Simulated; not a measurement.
# Sm2As2, revPBE +U: a self-consistent calculation at fixed positions

Program: an electronic-structure code (development build), plane waves with its own PAW datasets. The cell is a known structure type with other elements put in, at an estimated volume. It was generated, and needn't be a real material.

## Input

Lengths are in Å, energies in eV and positions fractional. Keys for the starting density, mixing and convergence are left out.

```yaml
crystal:
  lattice:
    - [0.0, 5.896998, 5.896998]
    - [2.948499, 0.0, 2.948499]
    - [2.948499, 2.948499, 0.0]
  atoms:
    - { symbol: Sm, position: [0.0, 0.0, 0.0], spin: 5.0 }
    - { symbol: Sm, position: [0.5, 0.0, 0.0], spin: -5.0 }
    - { symbol: As, position: [0.25, 0.5, 0.5], spin: 0.0 }
    - { symbol: As, position: [0.75, 0.5, 0.5], spin: 0.0 }
kpoints:
  mp_grid: { grid: [3, 5, 5], shift: [0.5, 0.0, 0.0] }
magnetization:
  spin_polarized: true
scf:
  occupations: { method: cold, width: 0.0291 }
hamiltonian:
  pseudopotentials: { kind: paw }
  xc: revpbe
  hubbard:
    projectors: all-electron-ortho-atomic
    sites: [{ species: Sm, l: f, u_eff: 5.27 }]
basis:
  ecutwfc: 420
```

## Result

- Free energy: -26227.8029 eV per cell, -6556.9507 eV per atom (its zero depends on the PAW datasets)
- Energy extrapolated to zero smearing: -26227.8027 eV per cell
- Valence electrons: 62
- k-points at the start of the run: 24
- Spin: collinear
- Total spin moment of the cell: about 0.0 μB

Electrons near each atom are the smooth valence density's integral over a sphere (radii in Å: Sm 1.40, As 1.40). The spheres may overlap, only waves up to 11 Å⁻¹ are summed, and the values aren't ionic charges. The spin moments are the program's own, from other spheres that don't overlap.

| Atom | Electrons | Spin moment, μB |
|---|---|---|
| Sm 1 | 13.62 | 5.12 |
| Sm 2 | 13.62 | -5.12 |
| As 3 | 14.24 | 0.00 |
| As 4 | 14.24 | 0.00 |

Long-wave Fourier components of the smooth valence density, as its integral over the cell times exp(-iG·r), in electrons:

| h k l | d, Å | Re | Im |
|---|---|---|---|
| 0 1 0 | 3.405 | -2.71 | 0.00 |
| 2 0 0 | 3.405 | -2.70 | 0.00 |
| 0 0 1 | 3.405 | -2.71 | 0.00 |
| 2 1 1 | 3.405 | -2.71 | 0.00 |
| 0 1 1 | 2.949 | 36.8 | 0.00 |
| 2 0 1 | 2.949 | 36.8 | 0.00 |
| 2 1 0 | 2.949 | 36.8 | 0.00 |
| 2 -1 0 | 2.085 | 25.6 | 0.00 |
| 0 1 -1 | 2.085 | 25.7 | 0.00 |
| 2 0 -1 | 2.085 | 25.6 | 0.00 |
| 2 2 1 | 2.085 | 25.6 | 0.00 |
| 4 1 1 | 2.085 | 25.7 | 0.00 |
| 2 1 2 | 2.085 | 25.6 | 0.00 |
| 2 -1 1 | 1.778 | -4.39 | 0.00 |

This state isn't known to be the ground state. An open f shell has many self-consistent states, and a run often ends in a higher one.
